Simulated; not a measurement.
# NNi, PBE: a self-consistent calculation at fixed positions

Program: an electronic-structure code (development build), plane waves with its own PAW datasets. The system is an isolated atom, molecule or cluster in a periodic box.

## Input

Lengths are in Å, energies in eV and positions fractional. Keys for the starting density, mixing and convergence are left out.

```yaml
crystal:
  lattice:
    - [8.968883, 0.0, 0.0]
    - [0.0, 8.042801, 0.0]
    - [0.0, 0.0, 9.774985]
  atoms:
    - { symbol: "N", position: [0.565904, 0.109507, 0.283835] }
    - { symbol: Ni, position: [0.340369, 0.2072, 0.343154] }
kpoints:
  mp_grid: { grid: [1, 1, 1], shift: [0.0, 0.0, 0.0] }
magnetization:
  spin_polarized: false
scf:
  occupations: { method: fermi_dirac }
  lower_state_search: "off"
hamiltonian:
  pseudopotentials: { kind: paw }
  xc: pbe
basis:
  ecutwfc: 420
```

## Result

- Free energy: -6214.4788 eV per cell, -3107.2394 eV per atom (its zero depends on the PAW datasets)
- Energy extrapolated to zero smearing: -6214.2923 eV per cell
- Valence electrons: 23
- k-points at the start of the run: 1
- Spin: not polarised

Electrons near each atom are the smooth valence density's integral over a sphere (radii in Å: N 1.02, Ni 1.38). The spheres may overlap, only waves up to 11 Å⁻¹ are summed, and the values aren't ionic charges.

| Atom | Electrons |
|---|---|
| N 1 | 4.14 |
| Ni 2 | 16.84 |

Long-wave Fourier components of the smooth valence density, as its integral over the cell times exp(-iG·r), in electrons:

| h k l | d, Å | Re | Im |
|---|---|---|---|
| 0 0 1 | 9.775 | -10.5 | -19.2 |
| 1 0 0 | 8.969 | -13.9 | -12.4 |
| 0 1 0 | 8.043 | 8.33 | -19.4 |
| 1 0 1 | 6.609 | -3.90 | 19.0 |
| 1 0 -1 | 6.609 | 15.7 | -4.47 |
| 0 1 1 | 6.211 | -19.3 | 2.17 |
| 0 1 -1 | 6.211 | 12.9 | 16.6 |
| 1 1 0 | 5.988 | -17.7 | 8.99 |
| 1 -1 0 | 5.988 | 6.48 | -13.6 |
| 1 1 1 | 5.106 | 16.6 | 11.2 |
| 1 1 -1 | 5.106 | 1.03 | -18.1 |
| 1 -1 1 | 5.106 | -16.1 | 2.12 |
| 1 -1 -1 | 5.106 | 6.21 | 11.6 |
| 0 0 2 | 4.888 | -10.1 | 16.3 |

This state isn't known to be the ground state.
